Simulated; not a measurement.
# Li2Eu, r2SCAN: a self-consistent calculation at fixed positions

Program: an electronic-structure code (development build), plane waves with its own PAW datasets. The cell is a known structure type with other elements put in, at an estimated volume. It was generated, and needn't be a real material.

## Input

Lengths are in Å, energies in eV and positions fractional. Keys for the starting density, mixing and convergence are left out.

```yaml
crystal:
  lattice:
    - [4.352239, 0.0, 0.0]
    - [-2.17612, 3.769154, 0.0]
    - [0.0, 0.0, 3.812466]
  atoms:
    - { symbol: Li, position: [0.3333, 0.6667, 0.5] }
    - { symbol: Li, position: [0.6666, 0.3333, 0.5] }
    - { symbol: Eu, position: [0.0, 0.0, 0.0] }
kpoints:
  mp_grid: { grid: [5, 5, 5], shift: [0.0, 0.0, 0.5] }
magnetization:
  spin_polarized: false
scf:
  occupations: { method: fermi_dirac }
  lower_state_search: standard
hamiltonian:
  pseudopotentials: { kind: paw }
  xc: r2scan
basis:
  ecutwfc: 500
```

## Result

- Free energy: -9181.8241 eV per cell, -3060.6080 eV per atom (its zero depends on the PAW datasets)
- Energy extrapolated to zero smearing: -9181.7267 eV per cell
- Valence electrons: 23
- k-points at the start of the run: 63 (the crystal's symmetry wasn't imposed)
- Spin: not polarised

Electrons near each atom are the smooth valence density's integral over a sphere (radii in Å: Li 1.40, Eu 1.40). The spheres may overlap, only waves up to 11 Å⁻¹ are summed, and the values aren't ionic charges.

| Atom | Electrons |
|---|---|
| Li 1 | 2.83 |
| Li 2 | 2.83 |
| Eu 3 | 14.73 |

Long-wave Fourier components of the smooth valence density, as its integral over the cell times exp(-iG·r), in electrons:

| h k l | d, Å | Re | Im |
|---|---|---|---|
| 0 0 1 | 3.812 | 7.25 | 0.00 |
| 0 1 0 | 3.769 | 9.28 | 0.00 |
| 1 -1 0 | 3.769 | 9.29 | 0.00 |
| 1 0 0 | 3.769 | 9.29 | 0.00 |
| 0 1 1 | 2.680 | 10.3 | 0.00 |
| 0 1 -1 | 2.680 | 10.3 | 0.00 |
| 1 -1 1 | 2.680 | 10.3 | 0.00 |
| 1 -1 -1 | 2.680 | 10.3 | 0.00 |
| 1 0 1 | 2.680 | 10.3 | 0.00 |
| 1 0 -1 | 2.680 | 10.3 | 0.00 |
| 1 -2 0 | 2.176 | 9.83 | 0.00 |
| 1 1 0 | 2.176 | 9.83 | 0.00 |
| 2 -1 0 | 2.176 | 9.83 | 0.00 |
| 0 0 2 | 1.906 | 8.39 | 0.00 |

This state isn't known to be the ground state.
